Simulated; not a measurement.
# Ni4In2O8, a composed functional: a self-consistent calculation at fixed positions

Program: an electronic-structure code (development build), plane waves with its own PAW datasets. The cell is a known structure type with other elements put in, at an estimated volume. It was generated, and needn't be a real material.

## Input

Lengths are in Å, energies in eV and positions fractional. Keys for the starting density, mixing and convergence are left out.

```yaml
crystal:
  lattice:
    - [0.0, 4.23682305, 4.23682305]
    - [4.23682305, 0.0, 4.23682305]
    - [4.23682305, 4.23682305, 0.0]
  atoms:
    - { symbol: Ni, position: [0.5, 0.5, 0.5] }
    - { symbol: Ni, position: [0.0, 0.5, 0.5] }
    - { symbol: Ni, position: [0.5, 0.5, 0.0] }
    - { symbol: Ni, position: [0.5, 0.0, 0.5] }
    - { symbol: In, position: [0.125, 0.125, 0.125] }
    - { symbol: In, position: [0.875, 0.875, 0.875] }
    - { symbol: O, position: [0.2439, 0.2439, 0.2439] }
    - { symbol: O, position: [0.2317, 0.7561, 0.7561] }
    - { symbol: O, position: [0.2439, 0.2439, 0.7683] }
    - { symbol: O, position: [0.7561, 0.2317, 0.7561] }
    - { symbol: O, position: [0.7683, 0.2439, 0.2439] }
    - { symbol: O, position: [0.7561, 0.7561, 0.7561] }
    - { symbol: O, position: [0.2439, 0.7683, 0.2439] }
    - { symbol: O, position: [0.7561, 0.7561, 0.2317] }
kpoints:
  mp_grid: { grid: [4, 4, 4], shift: [0.0, 0.0, 0.0] }
magnetization:
  spin_polarized: false
scf:
  occupations: { method: fermi_dirac }
  lower_state_search: "off"
hamiltonian:
  pseudopotentials: { kind: paw }
  xc: { exchange: slater, correlation: pbe }
basis:
  ecutwfc: 420
```

## Result

- Free energy: -38133.5428 eV per cell, -2723.8245 eV per atom (its zero depends on the PAW datasets)
- Energy extrapolated to zero smearing: -38133.2205 eV per cell
- Valence electrons: 146
- k-points at the start of the run: 8
- Spin: not polarised

Electrons near each atom are the smooth valence density's integral over a sphere (radii in Å: Ni 1.38, In 1.40, O 0.95). The spheres may overlap, only waves up to 11 Å⁻¹ are summed, and the values aren't ionic charges.

| Atom | Electrons |
|---|---|
| Ni 1 | 17.34 |
| Ni 2 | 17.34 |
| Ni 3 | 17.34 |
| Ni 4 | 17.34 |
| In 5 | 14.07 |
| In 6 | 14.07 |
| O 7 | 5.68 |
| O 8 | 5.68 |
| O 9 | 5.68 |
| O 10 | 5.68 |
| O 11 | 5.68 |
| O 12 | 5.68 |
| O 13 | 5.68 |
| O 14 | 5.68 |

Long-wave Fourier components of the smooth valence density, as its integral over the cell times exp(-iG·r), in electrons:

| h k l | d, Å | Re | Im |
|---|---|---|---|
| 0 0 1 | 4.892 | -14.9 | 0.00 |
| 0 1 0 | 4.892 | -14.9 | 0.00 |
| 1 0 0 | 4.892 | -14.9 | 0.00 |
| 1 1 1 | 4.892 | 14.9 | 0.00 |
| 0 1 -1 | 2.996 | 15.1 | 0.00 |
| 1 0 -1 | 2.996 | 15.1 | 0.00 |
| 1 1 2 | 2.996 | -15.1 | 0.00 |
| 1 2 1 | 2.996 | -15.1 | 0.00 |
| 1 -1 0 | 2.996 | 15.1 | 0.00 |
| 2 1 1 | 2.996 | -15.1 | 0.00 |
| 0 1 2 | 2.555 | -34.5 | 0.00 |
| 0 2 1 | 2.555 | -34.5 | 0.00 |
| 1 0 2 | 2.555 | -34.5 | 0.00 |
| 1 1 -1 | 2.555 | 34.5 | 0.00 |

This state isn't known to be the ground state.
